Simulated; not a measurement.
# O6Sr2CuTe, LDA: a self-consistent calculation at fixed positions

Program: an electronic-structure code (development build), plane waves with its own PAW datasets. The cell is a slab in vacuum. It was generated, and needn't be a real material.

## Input

Lengths are in Å, energies in eV and positions fractional. Keys for the starting density, mixing and convergence are left out.

```yaml
crystal:
  lattice:
    - [5.516037, 0.0, 0.0]
    - [0.12716, -5.381421, 0.0]
    - [0.0, 0.0, 19.38921867]
  atoms:
    - { symbol: O, position: [0.708173, 0.613898, 0.55821068] }
    - { symbol: O, position: [0.18355, 0.675539, 0.56055932] }
    - { symbol: O, position: [0.092302, 0.16695, 0.55604165] }
    - { symbol: O, position: [0.595639, 0.108095, 0.56161204] }
    - { symbol: O, position: [0.398695, 0.411561, 0.43838796] }
    - { symbol: O, position: [0.877895, 0.874413, 0.46322184] }
    - { symbol: Sr, position: [0.394067, 0.882876, 0.44605864] }
    - { symbol: Sr, position: [0.905274, 0.369994, 0.44724542] }
    - { symbol: Cu, position: [0.365949, 0.401642, 0.56063237] }
    - { symbol: Te, position: [0.884818, 0.912518, 0.55931153] }
kpoints:
  mp_grid: { grid: [3, 4, 1], shift: [0.0, 0.5, 0.0] }
magnetization:
  spin_polarized: false
scf:
  occupations: { method: fermi_dirac }
  lower_state_search: "off"
hamiltonian:
  pseudopotentials: { kind: paw }
  xc: lda
efield:
  axis: 3
  dipole_correction: true
basis:
  ecutwfc: 420
```

## Result

- Free energy: -23600.2867 eV per cell, -2360.0287 eV per atom (its zero depends on the PAW datasets)
- Energy extrapolated to zero smearing: -23600.2118 eV per cell
- Valence electrons: 91
- k-points at the start of the run: 6
- Spin: not polarised

Electrons near each atom are the smooth valence density's integral over a sphere (radii in Å: O 0.95, Sr 1.40, Cu 1.40, Te 1.40). The spheres may overlap, only waves up to 11 Å⁻¹ are summed, and the values aren't ionic charges.

| Atom | Electrons |
|---|---|
| O 1 | 5.60 |
| O 2 | 5.63 |
| O 3 | 5.74 |
| O 4 | 5.66 |
| O 5 | 5.46 |
| O 6 | 5.72 |
| Sr 7 | 7.99 |
| Sr 8 | 8.00 |
| Cu 9 | 18.95 |
| Te 10 | 15.34 |

Long-wave Fourier components of the smooth valence density, as its integral over the cell times exp(-iG·r), in electrons:

| h k l | d, Å | Re | Im |
|---|---|---|---|
| 0 0 1 | 19.389 | -84.2 | 11.5 |
| 0 0 2 | 9.695 | 65.4 | -20.8 |
| 0 0 3 | 6.463 | -39.0 | 26.2 |
| 1 0 0 | 5.514 | -1.26 | -3.84 |
| 0 1 0 | 5.381 | -3.26 | -2.39 |
| 1 0 1 | 5.304 | 1.80 | 3.59 |
| 1 0 -1 | 5.304 | -0.01 | 3.14 |
| 0 1 1 | 5.185 | 3.54 | 1.77 |
| 0 1 -1 | 5.185 | 2.10 | 2.35 |
| 0 0 4 | 4.847 | 10.3 | -27.0 |
| 1 0 2 | 4.793 | -1.73 | -2.24 |
| 1 0 -2 | 4.793 | 2.00 | -1.81 |
| 0 1 2 | 4.705 | -3.09 | -0.37 |
| 0 1 -2 | 4.705 | -0.07 | -1.87 |

This state isn't known to be the ground state.
